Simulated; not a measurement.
# Cs2Dy2Se6Zn2, PBE: a self-consistent calculation at fixed positions

Program: an electronic-structure code (development build), plane waves with its own PAW datasets. The cell is a crystal's, with a point defect. It was generated, and needn't be a real material.

## Input

Lengths are in Å, energies in eV and positions fractional. Keys for the starting density, mixing and convergence are left out.

```yaml
crystal:
  lattice:
    - [4.143046, -0.087028, 0.04118]
    - [2.237719, -7.743131, -0.020723]
    - [-0.108831, -0.057173, -11.053471]
  atoms:
    - { symbol: Cs, position: [0.960167, 0.009075, 0.007022] }
    - { symbol: Dy, position: [0.968963, 0.007598, 0.494123] }
    - { symbol: Dy, position: [0.788838, 0.501971, 0.751441] }
    - { symbol: Cs, position: [0.239173, 0.469592, 0.242589] }
    - { symbol: Se, position: [0.338793, 0.249361, 0.954729] }
    - { symbol: Se, position: [0.583651, 0.785721, 0.457429] }
    - { symbol: Se, position: [0.591773, 0.773558, 0.061201] }
    - { symbol: Se, position: [0.340617, 0.26094, 0.56112] }
    - { symbol: Se, position: [0.059512, 0.883176, 0.759885] }
    - { symbol: Se, position: [0.913586, 0.092663, 0.251717] }
    - { symbol: Zn, position: [0.4675, 0.091125, 0.745516] }
    - { symbol: Zn, position: [0.544585, 0.909463, 0.269508] }
kpoints:
  mp_grid: { grid: [5, 3, 2], shift: [0.0, 0.0, 0.5] }
magnetization:
  spin_polarized: false
scf:
  occupations: { method: fermi_dirac }
  lower_state_search: "off"
hamiltonian:
  pseudopotentials: { kind: paw }
  xc: pbe
basis:
  ecutwfc: 420
```

## Result

- Free energy: -72006.0448 eV per cell, -6000.5037 eV per atom (its zero depends on the PAW datasets)
- Energy extrapolated to zero smearing: -72005.1555 eV per cell
- Valence electrons: 178
- k-points at the start of the run: 15
- Spin: not polarised

Electrons near each atom are the smooth valence density's integral over a sphere (radii in Å: Cs 1.40, Dy 1.40, Se 1.40, Zn 1.40). The spheres may overlap, only waves up to 11 Å⁻¹ are summed, and the values aren't ionic charges.

| Atom | Electrons |
|---|---|
| Cs 1 | 6.95 |
| Dy 2 | 17.94 |
| Dy 3 | 17.68 |
| Cs 4 | 6.70 |
| Se 5 | 14.99 |
| Se 6 | 15.21 |
| Se 7 | 15.02 |
| Se 8 | 15.06 |
| Se 9 | 15.03 |
| Se 10 | 15.21 |
| Zn 11 | 11.22 |
| Zn 12 | 11.46 |

Long-wave Fourier components of the smooth valence density, as its integral over the cell times exp(-iG·r), in electrons:

| h k l | d, Å | Re | Im |
|---|---|---|---|
| 0 0 1 | 11.051 | -11.3 | 10.1 |
| 0 1 0 | 7.694 | 47.5 | -1.17 |
| 0 1 1 | 6.348 | -1.05 | -15.4 |
| 0 1 -1 | 6.282 | -23.3 | 14.7 |
| 0 0 2 | 5.526 | -4.14 | -0.37 |
| 0 1 2 | 4.512 | 5.62 | 3.12 |
| 0 1 -2 | 4.465 | 9.61 | -6.38 |
| 1 1 0 | 4.041 | -17.2 | -6.58 |
| 1 0 0 | 3.955 | -7.88 | 8.26 |
| 0 2 0 | 3.847 | 3.66 | 11.1 |
| 1 1 -1 | 3.816 | -5.50 | 4.23 |
| 1 1 1 | 3.775 | -11.6 | -6.54 |
| 1 0 -1 | 3.750 | -15.7 | -8.14 |
| 1 0 1 | 3.698 | 0.95 | 2.99 |

This state isn't known to be the ground state.
